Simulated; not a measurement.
# K2ScF6Na, a composed functional: a self-consistent calculation at fixed positions

Program: an electronic-structure code (development build), plane waves with its own PAW datasets. The cell is a slab in vacuum. It was generated, and needn't be a real material.

## Input

Lengths are in Å, energies in eV and positions fractional. Keys for the starting density, mixing and convergence are left out.

```yaml
crystal:
  lattice:
    - [8.217832, 0.0, 0.0]
    - [-0.084912, -6.031366, 0.0]
    - [0.0, 0.0, 13.325619]
  atoms:
    - { symbol: K, position: [0.375553, 0.617087, 0.045452] }
    - { symbol: K, position: [0.877532, 0.637123, 0.049981] }
    - { symbol: Sc, position: [0.124216, 0.129903, 0.054313] }
    - { symbol: F, position: [0.636975, 0.869662, 0.167785] }
    - { symbol: F, position: [0.3554, 0.115267, 0.053513] }
    - { symbol: F, position: [0.130932, 0.893157, 0.155911] }
    - { symbol: F, position: [0.883687, 0.117751, 0.056478] }
    - { symbol: F, position: [0.119994, 0.36605, 0.160979] }
    - { symbol: F, position: [0.626086, 0.395795, 0.174122] }
    - { symbol: Na, position: [0.620099, 0.133647, 0.055307] }
kpoints:
  mp_grid: { grid: [3, 3, 1], shift: [0.5, 0.5, 0.0] }
magnetization:
  spin_polarized: false
scf:
  occupations: { method: fermi_dirac, width: 0.0175 }
  lower_state_search: "off"
hamiltonian:
  pseudopotentials: { kind: paw }
  xc: { exchange: { rpbe: 0.68, pbe: 0.32 }, correlation: pbe }
basis:
  ecutwfc: 420
```

## Result

- Free energy: -11574.8090 eV per cell, -1157.4809 eV per atom (its zero depends on the PAW datasets)
- Energy extrapolated to zero smearing: -11574.8046 eV per cell
- Valence electrons: 80
- k-points at the start of the run: 5
- Spin: not polarised

Electrons near each atom are the smooth valence density's integral over a sphere (radii in Å: K 1.40, Sc 1.40, F 0.96, Na 1.40). The spheres may overlap, only waves up to 11 Å⁻¹ are summed, and the values aren't ionic charges.

| Atom | Electrons |
|---|---|
| K 1 | 7.79 |
| K 2 | 7.79 |
| Sc 3 | 10.16 |
| F 4 | 6.60 |
| F 5 | 6.73 |
| F 6 | 6.65 |
| F 7 | 6.71 |
| F 8 | 6.64 |
| F 9 | 6.59 |
| Na 10 | 8.49 |

Long-wave Fourier components of the smooth valence density, as its integral over the cell times exp(-iG·r), in electrons:

| h k l | d, Å | Re | Im |
|---|---|---|---|
| 0 0 1 | 13.326 | 61.4 | -41.0 |
| 1 0 0 | 8.217 | 1.91 | -1.33 |
| 1 0 1 | 6.994 | 2.79 | -2.66 |
| 1 0 -1 | 6.994 | 1.64 | -1.70 |
| 0 0 2 | 6.663 | 23.0 | -52.6 |
| 0 1 0 | 6.031 | 11.4 | -11.0 |
| 0 1 1 | 5.495 | 6.54 | -13.9 |
| 0 1 -1 | 5.495 | 15.0 | -5.87 |
| 1 0 2 | 5.175 | 1.18 | -5.05 |
| 1 0 -2 | 5.175 | 2.77 | -1.04 |
| 1 -1 0 | 4.895 | 4.65 | -0.32 |
| 1 1 0 | 4.830 | -0.01 | -3.06 |
| 1 -1 1 | 4.595 | 3.10 | -2.86 |
| 1 -1 -1 | 4.595 | 3.45 | 2.36 |

This state isn't known to be the ground state.
